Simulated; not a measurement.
# Ge2Cd2P3As, PBE: a self-consistent calculation at fixed positions

Program: an electronic-structure code (development build), plane waves with its own PAW datasets. The cell is a crystal's, with a point defect. It was generated, and needn't be a real material.

## Input

Lengths are in Å, energies in eV and positions fractional. Keys for the starting density, mixing and convergence are left out.

```yaml
crystal:
  lattice:
    - [0.081402, 5.82845, 0.081826]
    - [5.934458, 0.081402, -0.100534]
    - [3.102235, 2.87817, -5.493904]
  atoms:
    - { symbol: Ge, position: [0.509404, 0.510463, 0.980423] }
    - { symbol: Ge, position: [0.244336, 0.747267, 0.49535] }
    - { symbol: Cd, position: [0.99723, 0.990185, 0.001412] }
    - { symbol: Cd, position: [0.734571, 0.243084, 0.516237] }
    - { symbol: P, position: [0.374314, 0.410627, 0.742733] }
    - { symbol: As, position: [0.590211, 0.125305, 0.241521] }
    - { symbol: P, position: [0.890467, 0.844079, 0.738305] }
    - { symbol: P, position: [0.161848, 0.636733, 0.255588] }
kpoints:
  mp_grid: { grid: [4, 4, 4], shift: [0.5, 0.0, 0.0] }
magnetization:
  spin_polarized: false
scf:
  occupations: { method: fermi_dirac }
  lower_state_search: "off"
hamiltonian:
  pseudopotentials: { kind: paw }
  xc: pbe
basis:
  ecutwfc: 420
```

## Result

- Free energy: -32222.5722 eV per cell, -4027.8215 eV per atom (its zero depends on the PAW datasets)
- Energy extrapolated to zero smearing: -32222.5717 eV per cell
- Valence electrons: 98
- k-points at the start of the run: 32
- Spin: not polarised

Electrons near each atom are the smooth valence density's integral over a sphere (radii in Å: Ge 1.40, Cd 1.40, P 1.39, As 1.40). The spheres may overlap, only waves up to 11 Å⁻¹ are summed, and the values aren't ionic charges.

| Atom | Electrons |
|---|---|
| Ge 1 | 13.03 |
| Ge 2 | 13.25 |
| Cd 3 | 18.82 |
| Cd 4 | 18.77 |
| P 5 | 4.56 |
| As 6 | 14.20 |
| P 7 | 4.56 |
| P 8 | 4.55 |

Long-wave Fourier components of the smooth valence density, as its integral over the cell times exp(-iG·r), in electrons:

| h k l | d, Å | Re | Im |
|---|---|---|---|
| 0 0 1 | 5.481 | 0.12 | -6.66 |
| 0 1 1 | 5.293 | -0.13 | -3.11 |
| 1 0 0 | 5.206 | -4.75 | 9.75 |
| 0 1 0 | 5.141 | 11.5 | -8.70 |
| 1 0 1 | 5.084 | 7.76 | 3.78 |
| 1 1 1 | 4.216 | 8.51 | 1.78 |
| 1 -1 0 | 4.098 | -8.85 | -4.00 |
| 1 -1 -1 | 3.354 | 50.1 | -16.7 |
| 1 1 2 | 3.348 | 51.8 | -14.4 |
| 1 1 0 | 3.335 | 47.4 | 19.4 |
| 1 -1 1 | 3.214 | 45.3 | 16.5 |
| 0 1 2 | 3.160 | -4.92 | -0.73 |
| 1 0 -1 | 3.136 | 2.30 | -9.13 |
| 0 1 -1 | 3.063 | 8.80 | 12.6 |

This state isn't known to be the ground state.
